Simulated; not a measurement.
# Pd5Th3, PBE: a self-consistent calculation at fixed positions

Program: an electronic-structure code (development build), plane waves with its own PAW datasets. The cell is disordered. It was generated, and needn't be a real material.

## Input

Lengths are in Å, energies in eV and positions fractional. Keys for the starting density, mixing and convergence are left out.

```yaml
crystal:
  lattice:
    - [5.519057, 0.16477, -0.324278]
    - [-0.271769, 5.370809, 1.100046]
    - [0.582932, -1.086581, 6.218888]
  atoms:
    - { symbol: Pd, position: [0.064629, 0.362292, 0.703777] }
    - { symbol: Pd, position: [0.983658, 0.127224, 0.057914] }
    - { symbol: Pd, position: [0.326444, 0.129002, 0.327806] }
    - { symbol: Pd, position: [0.48596, 0.549907, 0.603962] }
    - { symbol: Pd, position: [0.72174, 0.582619, 0.960001] }
    - { symbol: Th, position: [0.932852, 0.862296, 0.576143] }
    - { symbol: Th, position: [0.490453, 0.097406, 0.877882] }
    - { symbol: Th, position: [0.20605, 0.617787, 0.153412] }
kpoints:
  mp_grid: { grid: [3, 4, 3], shift: [0.5, 0.5, 0.5] }
magnetization:
  spin_polarized: false
scf:
  occupations: { method: fermi_dirac }
  lower_state_search: "off"
hamiltonian:
  pseudopotentials: { kind: paw }
  xc: pbe
basis:
  ecutwfc: 420
```

## Result

- Free energy: -74568.8448 eV per cell, -9321.1056 eV per atom (its zero depends on the PAW datasets)
- Energy extrapolated to zero smearing: -74568.7438 eV per cell
- Valence electrons: 126
- k-points at the start of the run: 18
- Spin: not polarised

Electrons near each atom are the smooth valence density's integral over a sphere (radii in Å: Pd 1.40, Th 1.40). The spheres may overlap, only waves up to 11 Å⁻¹ are summed, and the values aren't ionic charges.

| Atom | Electrons |
|---|---|
| Pd 1 | 17.42 |
| Pd 2 | 17.41 |
| Pd 3 | 17.31 |
| Pd 4 | 17.29 |
| Pd 5 | 17.37 |
| Th 6 | 8.57 |
| Th 7 | 8.60 |
| Th 8 | 8.55 |

Long-wave Fourier components of the smooth valence density, as the integral over the cell of the density times exp(-iG·r), in electrons:

| h k l | d, Å | Re | Im |
|---|---|---|---|
| 0 0 1 | 6.335 | 9.37 | 12.3 |
| 1 0 0 | 5.526 | 5.88 | -9.50 |
| 0 1 0 | 5.484 | -11.0 | -14.9 |
| 1 0 1 | 4.227 | -1.37 | 18.3 |
| 0 1 1 | 4.199 | 0.62 | -25.8 |
| 1 0 -1 | 4.104 | 26.5 | 16.5 |
| 0 1 -1 | 4.096 | 6.59 | 20.3 |
| 1 -1 0 | 3.958 | 26.4 | 2.69 |
| 1 1 0 | 3.830 | -6.84 | -21.1 |
| 1 -1 1 | 3.361 | -17.8 | 1.03 |
| 1 -1 -1 | 3.352 | 10.9 | -2.62 |
| 1 1 1 | 3.335 | 4.88 | -14.3 |
| 1 1 -1 | 3.224 | -2.27 | -12.2 |
| 0 0 2 | 3.168 | 6.96 | -13.7 |

This state isn't known to be the ground state.
